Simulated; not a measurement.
# ITiO3, r2SCAN: a self-consistent calculation at fixed positions

Program: an electronic-structure code (development build), plane waves with its own PAW datasets. The cell is a known structure type with other elements put in, at an estimated volume. It was generated, and needn't be a real material.

## Input

Lengths are in Å, energies in eV and positions fractional. Keys for the starting density, mixing and convergence are left out.

```yaml
crystal:
  lattice:
    - [4.100246, 0.0, 0.0]
    - [0.0, 4.100246, 0.0]
    - [0.0, 0.0, 4.363796]
  atoms:
    - { symbol: I, position: [0.0, 0.0, 0.0] }
    - { symbol: Ti, position: [0.5, 0.5, 0.539] }
    - { symbol: O, position: [0.5, 0.5, 0.114] }
    - { symbol: O, position: [0.5, 0.0, 0.617] }
    - { symbol: O, position: [0.0, 0.5, 0.617] }
kpoints:
  mp_grid: { grid: [5, 5, 4], shift: [0.5, 0.5, 0.5] }
magnetization:
  spin_polarized: false
scf:
  occupations: { method: fermi_dirac }
  lower_state_search: "off"
hamiltonian:
  pseudopotentials: { kind: paw }
  xc: r2scan
basis:
  ecutwfc: 500
```

## Result

- Free energy: -11736.8088 eV per cell, -2347.3618 eV per atom (its zero depends on the PAW datasets)
- Energy extrapolated to zero smearing: -11736.7315 eV per cell
- Valence electrons: 47
- k-points at the start of the run: 12
- Spin: not polarised

Electrons near each atom are the smooth valence density's integral over a sphere (radii in Å: I 1.40, Ti 1.40, O 0.95). The spheres may overlap, only waves up to 11 Å⁻¹ are summed, and the values aren't ionic charges.

| Atom | Electrons |
|---|---|
| I 1 | 14.73 |
| Ti 2 | 11.22 |
| O 3 | 5.56 |
| O 4 | 5.57 |
| O 5 | 5.57 |

Long-wave Fourier components of the smooth valence density, as its integral over the cell times exp(-iG·r), in electrons:

| h k l | d, Å | Re | Im |
|---|---|---|---|
| 0 0 1 | 4.364 | 0.26 | 5.68 |
| 0 1 0 | 4.100 | -1.43 | 0.00 |
| 1 0 0 | 4.100 | -1.43 | 0.00 |
| 0 1 1 | 2.988 | 13.5 | 1.24 |
| 0 1 -1 | 2.988 | 13.5 | -1.24 |
| 1 0 1 | 2.988 | 13.5 | 1.24 |
| 1 0 -1 | 2.988 | 13.5 | -1.24 |
| 1 1 0 | 2.899 | 12.2 | 0.00 |
| 1 -1 0 | 2.899 | 12.2 | 0.00 |
| 1 1 1 | 2.415 | 10.7 | -6.08 |
| 1 1 -1 | 2.415 | 10.7 | 6.08 |
| 1 -1 1 | 2.415 | 10.7 | -6.08 |
| 1 -1 -1 | 2.415 | 10.7 | 6.08 |
| 0 0 2 | 2.182 | 13.0 | -12.5 |

This state isn't known to be the ground state.
